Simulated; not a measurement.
# Ag2Al2S4, a composed functional: a self-consistent calculation at fixed positions

Program: an electronic-structure code (development build), plane waves with its own PAW datasets. The cell is strained, with displaced atoms. It was generated, and needn't be a real material.

## Input

Lengths are in Å, energies in eV and positions fractional. Keys for the starting density, mixing and convergence are left out.

```yaml
crystal:
  lattice:
    - [5.220915, 2.97807, 0.095942]
    - [-1.782906, 3.051857, -0.017599]
    - [3.612856, -0.012553, 7.08136]
  atoms:
    - { symbol: Ag, position: [0.3773, 0.287296, 0.557545] }
    - { symbol: Ag, position: [0.892476, 0.78437, 0.546261] }
    - { symbol: Al, position: [0.997002, 0.004725, 0.99548] }
    - { symbol: Al, position: [0.516419, 0.478853, 0.994978] }
    - { symbol: S, position: [0.069451, 0.596763, 0.187348] }
    - { symbol: S, position: [0.584113, 0.094649, 0.188562] }
    - { symbol: S, position: [0.429304, 0.897689, 0.816374] }
    - { symbol: S, position: [0.921746, 0.41276, 0.80869] }
kpoints:
  mp_grid: { grid: [2, 4, 2], shift: [0, 0, 0] }
magnetization:
  spin_polarized: false
scf:
  occupations: { method: fermi_dirac }
hamiltonian:
  pseudopotentials: { kind: paw }
  xc: { preset: r2scan0, exx: 0.18 }
basis:
  ecutwfc: 500
```

## Result

The hybrid ran on the mesh above. Its free energy and density were then corrected to a 4×5×3 mesh, by adding the change that an r2SCAN run showed between the two meshes.

- Free energy: -19916.8116 eV per cell, -2489.6015 eV per atom (its zero depends on the PAW datasets)
- Valence electrons: 68
- k-points at the start of the run: 12
- Spin: not polarised

Electrons near each atom are the smooth valence density's integral over a sphere (radii in Å: Ag 1.40, Al 1.40, S 1.32). The spheres may overlap, only waves up to 11 Å⁻¹ are summed, and the values aren't ionic charges.

| Atom | Electrons |
|---|---|
| Ag 1 | 17.93 |
| Ag 2 | 17.95 |
| Al 3 | 2.33 |
| Al 4 | 2.33 |
| S 5 | 5.45 |
| S 6 | 5.49 |
| S 7 | 5.53 |
| S 8 | 5.58 |

Long-wave Fourier components of the smooth valence density, as the integral over the cell of the density times exp(-iG·r), in electrons:

| h k l | d, Å | Re | Im |
|---|---|---|---|
| 0 0 1 | 7.022 | -20.8 | 11.1 |
| 1 0 1 | 5.587 | -0.14 | 0.46 |
| 1 0 0 | 5.462 | 1.16 | -0.39 |
| 1 0 2 | 3.750 | -0.09 | -0.08 |
| 1 0 -1 | 3.638 | -2.24 | 1.54 |
| 0 0 2 | 3.511 | 14.2 | -16.9 |
| 0 1 -1 | 3.435 | -0.49 | 0.25 |
| 0 1 0 | 3.420 | -0.39 | 0.22 |
| 1 -1 1 | 3.060 | -19.4 | 20.8 |
| 1 1 0 | 3.033 | -16.4 | 22.4 |
| 2 0 1 | 3.004 | -15.8 | -22.7 |
| 0 1 -2 | 2.834 | 1.75 | 0.52 |
| 1 -1 2 | 2.830 | 13.6 | -23.3 |
| 0 1 1 | 2.808 | 0.83 | -0.67 |

This state isn't known to be the ground state.
